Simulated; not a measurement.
# YTe, PBE: a self-consistent calculation at fixed positions

Program: an electronic-structure code (development build), plane waves with its own PAW datasets. The cell matches entry 9008769 of the Crystallography Open Database, at 1.021 times its volume per atom.

## Input

Lengths are in Å, energies in eV and positions fractional. Keys for the starting density, mixing and convergence are left out.

```yaml
crystal:
  lattice:
    - [0.0, 3.068778, 3.068778]
    - [3.068778, 0.0, 3.068778]
    - [3.068778, 3.068778, 0.0]
  atoms:
    - { symbol: "Y", position: [0.0, 0.0, 0.0] }
    - { symbol: Te, position: [0.5, 0.5, 0.5] }
kpoints:
  mp_grid: { grid: [5, 5, 5], shift: [0.0, 0.0, 0.0] }
magnetization:
  spin_polarized: false
scf:
  occupations: { method: fermi_dirac }
  lower_state_search: "off"
hamiltonian:
  pseudopotentials: { kind: paw }
  xc: pbe
basis:
  ecutwfc: 420
```

## Result

- Free energy: -10831.3038 eV per cell, -5415.6519 eV per atom (its zero depends on the PAW datasets)
- Energy extrapolated to zero smearing: -10831.2822 eV per cell
- Valence electrons: 27
- k-points at the start of the run: 10
- Spin: not polarised

Electrons near each atom are the smooth valence density's integral over a sphere (radii in Å: Y 1.40, Te 1.40). The spheres may overlap, only waves up to 11 Å⁻¹ are summed, and the values aren't ionic charges.

| Atom | Electrons |
|---|---|
| Y 1 | 8.89 |
| Te 2 | 14.30 |

Long-wave Fourier components of the smooth valence density, as its integral over the cell times exp(-iG·r), in electrons:

| h k l | d, Å | Re | Im |
|---|---|---|---|
| 0 0 1 | 3.543 | -4.54 | 0.00 |
| 0 1 0 | 3.543 | -4.54 | 0.00 |
| 1 0 0 | 3.543 | -4.54 | 0.00 |
| 1 1 1 | 3.543 | -4.54 | 0.00 |
| 0 1 1 | 3.069 | 14.9 | 0.00 |
| 1 0 1 | 3.069 | 14.9 | 0.00 |
| 1 1 0 | 3.069 | 14.9 | 0.00 |
| 0 1 -1 | 2.170 | 9.96 | 0.00 |
| 1 0 -1 | 2.170 | 9.96 | 0.00 |
| 1 1 2 | 2.170 | 9.96 | 0.00 |
| 1 2 1 | 2.170 | 9.96 | 0.00 |
| 1 -1 0 | 2.170 | 9.96 | 0.00 |
| 2 1 1 | 2.170 | 9.96 | 0.00 |
| 0 1 2 | 1.851 | -2.90 | 0.00 |

This state isn't known to be the ground state.
